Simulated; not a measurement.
# Tl4S2, PBE: a self-consistent calculation at fixed positions

Program: an electronic-structure code (development build), plane waves with its own PAW datasets. The cell is a known structure type with other elements put in, at an estimated volume. It was generated, and needn't be a real material.

## Input

Lengths are in Å, energies in eV and positions fractional. Keys for the starting density, mixing and convergence are left out.

```yaml
crystal:
  lattice:
    - [1.854648, 3.212338, 0.0]
    - [-1.854648, 3.212338, 0.0]
    - [0.0, -2.141559, 13.306759]
  atoms:
    - { symbol: Tl, position: [0.29, 0.29, 0.87] }
    - { symbol: Tl, position: [0.71, 0.71, 0.13] }
    - { symbol: Tl, position: [0.123, 0.123, 0.369] }
    - { symbol: Tl, position: [0.877, 0.877, 0.631] }
    - { symbol: S, position: [0.417, 0.417, 0.251] }
    - { symbol: S, position: [0.583, 0.583, 0.749] }
kpoints:
  mp_grid: { grid: [6, 6, 2], shift: [0.0, 0.0, 0.5] }
magnetization:
  spin_polarized: false
scf:
  occupations: { method: fermi_dirac, width: 0.0193 }
  lower_state_search: "off"
hamiltonian:
  pseudopotentials: { kind: paw }
  xc: pbe
basis:
  ecutwfc: 420
```

## Result

- Free energy: -47580.9695 eV per cell, -7930.1616 eV per atom (its zero depends on the PAW datasets)
- Energy extrapolated to zero smearing: -47580.9695 eV per cell
- Valence electrons: 64
- k-points at the start of the run: 21
- Spin: not polarised

Electrons near each atom are the smooth valence density's integral over a sphere (radii in Å: Tl 1.40, S 1.32). The spheres may overlap, only waves up to 11 Å⁻¹ are summed, and the values aren't ionic charges.

| Atom | Electrons |
|---|---|
| Tl 1 | 11.32 |
| Tl 2 | 11.32 |
| Tl 3 | 11.34 |
| Tl 4 | 11.34 |
| S 5 | 5.50 |
| S 6 | 5.50 |

Long-wave Fourier components of the smooth valence density, as its integral over the cell times exp(-iG·r), in electrons:

| h k l | d, Å | Re | Im |
|---|---|---|---|
| 0 0 1 | 13.307 | 0.04 | 0.00 |
| 0 0 2 | 6.653 | -13.2 | 0.00 |
| 0 0 3 | 4.436 | 0.38 | 0.00 |
| 0 0 4 | 3.327 | -24.0 | 0.00 |
| 1 1 -1 | 3.202 | 1.74 | 0.00 |
| 0 1 0 | 3.202 | 1.74 | 0.00 |
| 1 0 0 | 3.202 | 1.74 | 0.00 |
| 0 1 -1 | 3.171 | -9.57 | 0.00 |
| 1 0 -1 | 3.171 | -9.57 | 0.00 |
| 1 1 0 | 3.171 | -9.57 | 0.00 |
| 0 1 1 | 3.058 | -9.35 | 0.00 |
| 1 0 1 | 3.058 | -9.35 | 0.00 |
| 1 1 -2 | 3.058 | -9.35 | 0.00 |
| 0 1 -2 | 2.980 | -18.8 | 0.00 |

This state isn't known to be the ground state.
